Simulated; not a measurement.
# Co2Nb2Sn2, a composed functional: a self-consistent calculation at fixed positions

Program: an electronic-structure code (development build), plane waves with its own PAW datasets. The cell is strained, with displaced atoms. It was generated, and needn't be a real material.

## Input

Lengths are in Å, energies in eV and positions fractional. Keys for the starting density, mixing and convergence are left out.

```yaml
crystal:
  lattice:
    - [-2.752381, 5.863259, 2.843226]
    - [2.839123, -0.002308, 2.934583]
    - [2.889308, 3.02634, -0.052494]
  atoms:
    - { symbol: Co, position: [0.225204, 0.739606, 0.515038] }
    - { symbol: Co, position: [0.758443, 0.293876, 0.471099] }
    - { symbol: Nb, position: [0.118963, 0.369116, 0.259743] }
    - { symbol: Nb, position: [0.627007, 0.859463, 0.224188] }
    - { symbol: Sn, position: [0.998192, 0.983661, 0.012532] }
    - { symbol: Sn, position: [0.496566, 0.476478, 0.028854] }
kpoints:
  mp_grid: { grid: [3, 5, 5], shift: [0.0, 0.0, 0.0] }
magnetization:
  spin_polarized: false
scf:
  occupations: { method: tetrahedron }
  lower_state_search: "off"
hamiltonian:
  pseudopotentials: { kind: paw }
  xc: { exchange: r2scan, correlation: pbesol }
basis:
  ecutwfc: 500
```

## Result

- Free energy: -31502.0684 eV per cell, -5250.3447 eV per atom (its zero depends on the PAW datasets)
- Valence electrons: 88
- k-points at the start of the run: 38
- Spin: not polarised

Electrons near each atom are the smooth valence density's integral over a sphere (radii in Å: Co 1.39, Nb 1.40, Sn 1.40). The spheres may overlap, only waves up to 11 Å⁻¹ are summed, and the values aren't ionic charges.

| Atom | Electrons |
|---|---|
| Co 1 | 16.96 |
| Co 2 | 17.06 |
| Nb 3 | 12.02 |
| Nb 4 | 11.92 |
| Sn 5 | 12.88 |
| Sn 6 | 12.83 |

Long-wave Fourier components of the smooth valence density, as the integral over the cell of the density times exp(-iG·r), in electrons:

| h k l | d, Å | Re | Im |
|---|---|---|---|
| 1 0 0 | 6.599 | 3.71 | 0.45 |
| 1 0 1 | 3.637 | -0.06 | 1.89 |
| 0 1 0 | 3.555 | -4.96 | 0.40 |
| 0 1 1 | 3.469 | 2.28 | 2.25 |
| 0 0 1 | 3.445 | -7.84 | -19.1 |
| 1 1 1 | 3.366 | -10.6 | 15.6 |
| 1 -1 0 | 3.366 | -7.70 | 9.12 |
| 2 0 0 | 3.300 | -7.77 | -17.1 |
| 2 0 1 | 2.977 | 27.5 | 1.06 |
| 1 1 0 | 2.937 | 26.6 | -0.12 |
| 1 -1 -1 | 2.841 | 27.3 | 4.47 |
| 1 0 -1 | 2.683 | -6.73 | 0.35 |
| 2 1 1 | 2.679 | -4.80 | -0.57 |
| 2 -1 0 | 2.642 | -1.51 | 0.72 |

This state isn't known to be the ground state. Spin polarisation was switched off, and a magnetic state may lie much lower.
